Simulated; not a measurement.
# Ca3TaO6, PBE: a self-consistent calculation at fixed positions

Program: an electronic-structure code (development build), plane waves with its own PAW datasets. The cell is a known structure type with other elements put in, at an estimated volume. It was generated, and needn't be a real material.

## Input

Lengths are in Å, energies in eV and positions fractional. Keys for the starting density, mixing and convergence are left out.

```yaml
crystal:
  lattice:
    - [0.0, 3.928595, 3.928595]
    - [3.928595, 0.0, 3.928595]
    - [3.928595, 3.928595, 0.0]
  atoms:
    - { symbol: Ca, position: [0.5, 0.5, 0.5] }
    - { symbol: Ta, position: [0.0, 0.0, 0.0] }
    - { symbol: O, position: [0.75, 0.25, 0.25] }
    - { symbol: O, position: [0.25, 0.75, 0.25] }
    - { symbol: O, position: [0.25, 0.75, 0.75] }
    - { symbol: O, position: [0.75, 0.25, 0.75] }
    - { symbol: O, position: [0.25, 0.25, 0.75] }
    - { symbol: O, position: [0.75, 0.75, 0.25] }
    - { symbol: Ca, position: [0.25, 0.25, 0.25] }
    - { symbol: Ca, position: [0.75, 0.75, 0.75] }
kpoints:
  mp_grid: { grid: [4, 4, 4], shift: [0.0, 0.0, 0.0] }
magnetization:
  spin_polarized: false
scf:
  occupations: { method: fermi_dirac }
  lower_state_search: "off"
hamiltonian:
  pseudopotentials: { kind: paw }
  xc: pbe
basis:
  ecutwfc: 420
```

## Result

- Free energy: -18795.9182 eV per cell, -1879.5918 eV per atom (its zero depends on the PAW datasets)
- Energy extrapolated to zero smearing: -18795.8314 eV per cell
- Valence electrons: 79
- k-points at the start of the run: 8
- Spin: not polarised

Electrons near each atom are the smooth valence density's integral over a sphere (radii in Å: Ca 1.40, Ta 1.40, O 0.95). The spheres may overlap, only waves up to 11 Å⁻¹ are summed, and the values aren't ionic charges.

| Atom | Electrons |
|---|---|
| Ca 1 | 10.30 |
| Ta 2 | 12.21 |
| O 3 | 5.75 |
| O 4 | 5.75 |
| O 5 | 5.75 |
| O 6 | 5.75 |
| O 7 | 5.75 |
| O 8 | 5.75 |
| Ca 9 | 8.32 |
| Ca 10 | 8.32 |

Long-wave Fourier components of the smooth valence density, as its integral over the cell times exp(-iG·r), in electrons:

| h k l | d, Å | Re | Im |
|---|---|---|---|
| 0 0 1 | 4.536 | 1.56 | 0.00 |
| 0 1 0 | 4.536 | 1.56 | 0.00 |
| 1 0 0 | 4.536 | 1.56 | 0.00 |
| 1 1 1 | 4.536 | 1.56 | 0.00 |
| 0 1 1 | 3.929 | 12.2 | 0.00 |
| 1 0 1 | 3.929 | 12.2 | 0.00 |
| 1 1 0 | 3.929 | 12.2 | 0.00 |
| 0 1 -1 | 2.778 | 13.1 | 0.00 |
| 1 0 -1 | 2.778 | 13.1 | 0.00 |
| 1 1 2 | 2.778 | 13.1 | 0.00 |
| 1 2 1 | 2.778 | 13.1 | 0.00 |
| 1 -1 0 | 2.778 | 13.1 | 0.00 |
| 2 1 1 | 2.778 | 13.1 | 0.00 |
| 0 1 2 | 2.369 | 0.13 | 0.00 |

This state isn't known to be the ground state.
